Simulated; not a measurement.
# S4GeInBi, PBE: a self-consistent calculation at fixed positions

Program: an electronic-structure code (development build), plane waves with its own PAW datasets. The cell is a known structure type with other elements put in, then strained and with its atoms displaced. It was generated, and needn't be a real material.

## Input

Lengths are in Å, energies in eV and positions fractional. Keys for the starting density, mixing and convergence are left out.

```yaml
crystal:
  lattice:
    - [4.041978, -0.043406, -0.014723]
    - [-2.05858, 3.362406, 0.017799]
    - [-0.047854, 0.039175, 12.961564]
  atoms:
    - { symbol: S, position: [0.003847, 0.992797, 0.337681] }
    - { symbol: S, position: [0.319969, 0.658617, 0.10029] }
    - { symbol: Ge, position: [0.343307, 0.67296, 0.286259] }
    - { symbol: In, position: [0.344937, 0.672854, 0.802064] }
    - { symbol: Bi, position: [0.002175, 0.990501, 0.534536] }
    - { symbol: S, position: [0.653103, 0.330636, 0.919725] }
    - { symbol: S, position: [0.330127, 0.667275, 0.612778] }
kpoints:
  mp_grid: { grid: [5, 5, 2], shift: [0.5, 0.5, 0.5] }
magnetization:
  spin_polarized: false
scf:
  occupations: { method: fermi_dirac }
  lower_state_search: "off"
hamiltonian:
  pseudopotentials: { kind: paw }
  xc: pbe
basis:
  ecutwfc: 420
```

## Result

- Free energy: -25894.7103 eV per cell, -3699.2443 eV per atom (its zero depends on the PAW datasets)
- Energy extrapolated to zero smearing: -25894.6193 eV per cell
- Valence electrons: 66
- k-points at the start of the run: 25
- Spin: not polarised

Electrons near each atom are the smooth valence density's integral over a sphere (radii in Å: S 1.32, Ge 1.40, In 1.40, Bi 1.40). The spheres may overlap, only waves up to 11 Å⁻¹ are summed, and the values aren't ionic charges.

| Atom | Electrons |
|---|---|
| S 1 | 5.47 |
| S 2 | 4.97 |
| Ge 3 | 12.94 |
| In 4 | 11.37 |
| Bi 5 | 12.97 |
| S 6 | 5.05 |
| S 7 | 5.60 |

Long-wave Fourier components of the smooth valence density, as its integral over the cell times exp(-iG·r), in electrons:

| h k l | d, Å | Re | Im |
|---|---|---|---|
| 0 0 1 | 12.961 | -10.6 | -0.14 |
| 0 0 2 | 6.481 | -5.93 | 5.94 |
| 0 0 3 | 4.320 | -4.35 | 13.0 |
| 1 -1 0 | 3.492 | -1.47 | 18.2 |
| 1 0 0 | 3.425 | -2.95 | -18.7 |
| 1 -1 -1 | 3.380 | -14.5 | -0.88 |
| 1 -1 1 | 3.364 | -8.57 | -1.78 |
| 0 1 0 | 3.340 | -1.40 | 19.5 |
| 1 0 -1 | 3.313 | -8.69 | 2.61 |
| 1 0 1 | 3.308 | -14.5 | 1.25 |
| 0 0 4 | 3.240 | 5.13 | -24.5 |
| 0 1 1 | 3.239 | -8.35 | -2.98 |
| 0 1 -1 | 3.230 | -14.2 | -2.10 |
| 1 -1 -2 | 3.086 | 13.4 | -10.3 |

This state isn't known to be the ground state.
